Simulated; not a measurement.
# Ta2S4, r2SCAN: a self-consistent calculation at fixed positions

Program: an electronic-structure code (development build), plane waves with its own PAW datasets. The cell is a known structure type with other elements put in, at an estimated volume, with no exact symmetry. It was generated, and needn't be a real material.

## Input

Lengths are in Å, energies in eV and positions fractional. Keys for the starting density, mixing and convergence are left out.

```yaml
crystal:
  lattice:
    - [3.11506638, 0.05040842, 0.10398629]
    - [-1.51387724, 2.71686272, -0.06424386]
    - [0.37957921, -0.05163678, 12.50396176]
  atoms:
    - { symbol: Ta, position: [0.010515, 0.997914, 0.250142] }
    - { symbol: Ta, position: [0.980283, 0.003589, 0.749536] }
    - { symbol: S, position: [0.332951, 0.666047, 0.116303] }
    - { symbol: S, position: [0.653304, 0.324637, 0.623184] }
    - { symbol: S, position: [0.334825, 0.670164, 0.381382] }
    - { symbol: S, position: [0.660564, 0.342456, 0.878229] }
kpoints:
  mp_grid: { grid: [7, 7, 2], shift: [0.5, 0.0, 0.0] }
magnetization:
  spin_polarized: false
scf:
  occupations: { method: fermi_dirac }
  lower_state_search: "off"
hamiltonian:
  pseudopotentials: { kind: paw }
  xc: r2scan
basis:
  ecutwfc: 500
```

## Result

- Free energy: -23518.0719 eV per cell, -3919.6787 eV per atom (its zero depends on the PAW datasets)
- Energy extrapolated to zero smearing: -23518.0083 eV per cell
- Valence electrons: 50
- k-points at the start of the run: 50
- Spin: not polarised

Electrons near each atom are the smooth valence density's integral over a sphere (radii in Å: Ta 1.40, S 1.32). The spheres may overlap, only waves up to 11 Å⁻¹ are summed, and the values aren't ionic charges.

| Atom | Electrons |
|---|---|
| Ta 1 | 11.50 |
| Ta 2 | 11.64 |
| S 3 | 5.52 |
| S 4 | 5.61 |
| S 5 | 5.54 |
| S 6 | 5.59 |

Long-wave Fourier components of the smooth valence density, as the integral over the cell of the density times exp(-iG·r), in electrons:

| h k l | d, Å | Re | Im |
|---|---|---|---|
| 0 0 1 | 12.484 | 0.04 | 0.26 |
| 0 0 2 | 6.242 | -20.4 | -0.03 |
| 0 0 3 | 4.161 | 0.31 | -0.49 |
| 0 0 4 | 3.121 | 2.60 | -0.01 |
| 1 0 0 | 2.743 | 7.00 | 0.22 |
| 0 1 0 | 2.741 | 7.34 | -0.05 |
| 1 0 1 | 2.708 | -6.19 | -0.20 |
| 0 1 -1 | 2.683 | -5.55 | 0.14 |
| 0 1 1 | 2.671 | 5.07 | 0.01 |
| 1 -1 0 | 2.667 | 7.25 | 0.23 |
| 1 0 -1 | 2.651 | 6.00 | 0.23 |
| 1 -1 1 | 2.641 | 3.79 | 0.06 |
| 1 -1 -1 | 2.577 | -3.44 | -0.12 |
| 1 0 2 | 2.560 | -10.9 | -0.49 |

This state isn't known to be the ground state.
